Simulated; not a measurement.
# O8Zr4, a composed functional: a self-consistent calculation at fixed positions

Program: an electronic-structure code (development build), plane waves with its own PAW datasets. The cell is strained, with displaced atoms. It was generated, and needn't be a real material.

## Input

Lengths are in Å, energies in eV and positions fractional. Keys for the starting density, mixing and convergence are left out.

```yaml
crystal:
  lattice:
    - [5.043824, -0.031016, 0.025192]
    - [-0.03139, 5.268528, 0.077941]
    - [-0.811661, 0.083661, 4.859079]
  atoms:
    - { symbol: O, position: [0.070461, 0.330437, 0.346062] }
    - { symbol: O, position: [0.925285, 0.848265, 0.165087] }
    - { symbol: O, position: [0.944407, 0.665179, 0.658579] }
    - { symbol: O, position: [0.0881, 0.163453, 0.845506] }
    - { symbol: O, position: [0.44877, 0.735364, 0.475586] }
    - { symbol: O, position: [0.551126, 0.249653, 0.026109] }
    - { symbol: O, position: [0.556796, 0.235836, 0.51112] }
    - { symbol: O, position: [0.433866, 0.741984, 0.967839] }
    - { symbol: Zr, position: [0.274412, 0.029306, 0.212666] }
    - { symbol: Zr, position: [0.712303, 0.547222, 0.290599] }
    - { symbol: Zr, position: [0.70459, 0.97079, 0.791856] }
    - { symbol: Zr, position: [0.272786, 0.462736, 0.698288] }
kpoints:
  mp_grid: { grid: [4, 4, 4], shift: [0.0, 0.5, 0.5] }
magnetization:
  spin_polarized: false
scf:
  occupations: { method: fermi_dirac }
  lower_state_search: "off"
hamiltonian:
  pseudopotentials: { kind: paw }
  xc: { exchange: { slater: 0.89, b88: 0.11 }, correlation: lyp }
basis:
  ecutwfc: 420
```

## Result

- Free energy: -20623.5265 eV per cell, -1718.6272 eV per atom (its zero depends on the PAW datasets)
- Energy extrapolated to zero smearing: -20623.5265 eV per cell
- Valence electrons: 96
- k-points at the start of the run: 32
- Spin: not polarised

Electrons near each atom are the smooth valence density's integral over a sphere (radii in Å: O 0.95, Zr 1.40). The spheres may overlap, only waves up to 11 Å⁻¹ are summed, and the values aren't ionic charges.

| Atom | Electrons |
|---|---|
| O 1 | 5.79 |
| O 2 | 5.83 |
| O 3 | 5.78 |
| O 4 | 5.81 |
| O 5 | 5.87 |
| O 6 | 5.80 |
| O 7 | 5.83 |
| O 8 | 5.82 |
| Zr 9 | 10.75 |
| Zr 10 | 10.64 |
| Zr 11 | 10.56 |
| Zr 12 | 10.89 |

Long-wave Fourier components of the smooth valence density, as its integral over the cell times exp(-iG·r), in electrons:

| h k l | d, Å | Re | Im |
|---|---|---|---|
| 0 1 0 | 5.266 | 0.60 | 0.18 |
| 1 0 0 | 4.979 | -7.85 | -1.62 |
| 0 0 1 | 4.861 | -0.98 | -0.58 |
| 1 0 -1 | 3.794 | -1.50 | 0.07 |
| 1 -1 0 | 3.631 | 6.68 | 0.79 |
| 0 1 1 | 3.629 | 13.0 | -0.66 |
| 1 1 0 | 3.606 | -6.68 | 0.37 |
| 0 1 -1 | 3.518 | 12.4 | 0.35 |
| 1 0 1 | 3.230 | 0.86 | -0.10 |
| 1 -1 -1 | 3.122 | 22.3 | 1.54 |
| 1 1 -1 | 3.036 | 22.2 | 0.72 |
| 1 1 1 | 2.773 | -12.7 | -1.87 |
| 1 -1 1 | 2.734 | -12.8 | -2.73 |
| 0 2 0 | 2.633 | -5.91 | -2.36 |

This state isn't known to be the ground state.
